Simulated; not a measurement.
# MnSb2O6, PBEsol with spin-orbit coupling: a self-consistent calculation at fixed positions

Program: an electronic-structure code (development build), plane waves with its own PAW datasets. The cell is strained, with displaced atoms. It was generated, and needn't be a real material.

## Input

Lengths are in Å, energies in eV and positions fractional. Keys for the starting density, mixing and convergence are left out.

```yaml
crystal:
  lattice:
    - [5.243774, -0.002042, -0.134072]
    - [-2.623651, 4.472264, 0.04812]
    - [-0.120071, -0.019561, 4.645803]
  atoms:
    - { symbol: Mn, position: [0.971209, 0.969996, 0.952604] }
    - { symbol: Sb, position: [0.318597, 0.640664, 0.490704] }
    - { symbol: Sb, position: [0.645617, 0.381951, 0.448522] }
    - { symbol: O, position: [0.337186, 0.986663, 0.239726] }
    - { symbol: O, position: [0.98699, 0.347801, 0.234434] }
    - { symbol: O, position: [0.668266, 0.653795, 0.253573] }
    - { symbol: O, position: [0.991467, 0.661271, 0.782645] }
    - { symbol: O, position: [0.681117, 0.030582, 0.740861] }
    - { symbol: O, position: [0.373575, 0.368043, 0.748588] }
kpoints:
  mp_grid: { grid: [4, 4, 4], shift: [0.5, 0.0, 0.0] }
magnetization:
  noncollinear: true
  spin_orbit: true
scf:
  occupations: { method: methfessel_paxton, width: 0.0276 }
hamiltonian:
  pseudopotentials: { kind: paw_fr }
  xc: pbesol
basis:
  ecutwfc: 420
```

## Result

- Free energy: -20045.5672 eV per cell, -2227.2852 eV per atom (its zero depends on the PAW datasets)
- Energy extrapolated to zero smearing: -20045.5670 eV per cell
- Valence electrons: 81
- k-points at the start of the run: 32
- Spin: spinor wavefunctions, with every site's spin moment under 0.01 μB

Electrons near each atom are the smooth valence density's integral over a sphere (radii in Å: Mn 1.40, Sb 1.40, O 0.95). The spheres may overlap, only waves up to 11 Å⁻¹ are summed, and the values aren't ionic charges.

| Atom | Electrons |
|---|---|
| Mn 1 | 14.66 |
| Sb 2 | 13.57 |
| Sb 3 | 14.45 |
| O 4 | 5.63 |
| O 5 | 5.63 |
| O 6 | 5.99 |
| O 7 | 5.59 |
| O 8 | 5.55 |
| O 9 | 5.69 |

Long-wave Fourier components of the smooth valence density, as its integral over the cell times exp(-iG·r), in electrons:

| h k l | d, Å | Re | Im |
|---|---|---|---|
| 0 0 1 | 4.641 | -8.75 | -0.67 |
| 1 -1 0 | 4.522 | 4.78 | -2.38 |
| 1 0 0 | 4.518 | -0.11 | 2.78 |
| 0 1 0 | 4.471 | -5.13 | 3.45 |
| 1 0 -1 | 3.319 | 20.4 | -1.72 |
| 1 -1 -1 | 3.306 | 16.9 | -5.12 |
| 0 1 -1 | 3.234 | 22.9 | -4.11 |
| 0 1 1 | 3.206 | 20.3 | 6.45 |
| 1 -1 1 | 3.176 | 11.3 | 3.83 |
| 1 0 1 | 3.161 | 20.9 | 7.21 |
| 2 -1 0 | 2.619 | 11.0 | 6.44 |
| 1 -2 0 | 2.592 | 8.70 | 0.84 |
| 1 1 0 | 2.590 | 14.8 | 4.42 |
| 2 -1 -1 | 2.333 | -23.7 | -2.13 |

A later search on this cell and these settings reached a state 196 meV per atom lower, so the state above isn't the ground state.
